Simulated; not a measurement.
# InAs2Cl6, B3LYP: a self-consistent calculation at fixed positions

Program: an electronic-structure code (development build), plane waves with its own PAW datasets. The cell is a known structure type with other elements put in, at an estimated volume. It was generated, and needn't be a real material.

## Input

Lengths are in Å, energies in eV and positions fractional. Keys for the starting density, mixing and convergence are left out.

```yaml
crystal:
  lattice:
    - [0.0, 4.924545, 4.924545]
    - [4.924545, 0.0, 4.924545]
    - [4.924545, 4.924545, 0.0]
  atoms:
    - { symbol: In, position: [0.0, 0.0, 0.0] }
    - { symbol: As, position: [0.25, 0.25, 0.25] }
    - { symbol: As, position: [0.75, 0.75, 0.75] }
    - { symbol: Cl, position: [0.76, 0.24, 0.24] }
    - { symbol: Cl, position: [0.24, 0.76, 0.24] }
    - { symbol: Cl, position: [0.24, 0.76, 0.76] }
    - { symbol: Cl, position: [0.76, 0.24, 0.76] }
    - { symbol: Cl, position: [0.24, 0.24, 0.76] }
    - { symbol: Cl, position: [0.76, 0.76, 0.24] }
kpoints:
  mp_grid: { grid: [2, 2, 2], shift: [0, 0, 0] }
magnetization:
  spin_polarized: false
scf:
  occupations: { method: cold, width: 0.0108 }
hamiltonian:
  pseudopotentials: { kind: paw }
  xc: b3lyp
basis:
  ecutwfc: 420
```

## Result

The hybrid ran on the mesh above. Its free energy and density were then corrected to a 3×3×3 mesh, by adding the change that a BLYP run showed between the two meshes.

- Free energy: -21850.7599 eV per cell, -2427.8622 eV per atom (its zero depends on the PAW datasets)
- Valence electrons: 85
- k-points at the start of the run: 3
- Spin: not polarised

Electrons near each atom are the smooth valence density's integral over a sphere (radii in Å: In 1.40, As 1.40, Cl 1.28). The spheres may overlap, only waves up to 11 Å⁻¹ are summed, and the values aren't ionic charges.

| Atom | Electrons |
|---|---|
| In 1 | 11.88 |
| As 2 | 13.13 |
| As 3 | 13.13 |
| Cl 4 | 6.21 |
| Cl 5 | 6.21 |
| Cl 6 | 6.21 |
| Cl 7 | 6.21 |
| Cl 8 | 6.21 |
| Cl 9 | 6.21 |

Long-wave Fourier components of the smooth valence density, as its integral over the cell times exp(-iG·r), in electrons:

| h k l | d, Å | Re | Im |
|---|---|---|---|
| 0 0 1 | 5.686 | 12.9 | 0.00 |
| 0 1 0 | 5.686 | 12.9 | 0.00 |
| 1 0 0 | 5.686 | 12.9 | 0.00 |
| 1 1 1 | 5.686 | 12.9 | 0.00 |
| 0 1 1 | 4.925 | -3.47 | 0.00 |
| 1 0 1 | 4.925 | -3.47 | 0.00 |
| 1 1 0 | 4.925 | -3.47 | 0.00 |
| 0 1 -1 | 3.482 | 21.4 | 0.00 |
| 1 0 -1 | 3.482 | 21.4 | 0.00 |
| 1 1 2 | 3.482 | 21.4 | 0.00 |
| 1 -1 0 | 3.482 | 21.4 | 0.00 |
| 1 2 1 | 3.482 | 21.4 | 0.00 |
| 2 1 1 | 3.482 | 21.4 | 0.00 |
| 0 1 2 | 2.970 | 7.00 | 0.00 |

This state isn't known to be the ground state.
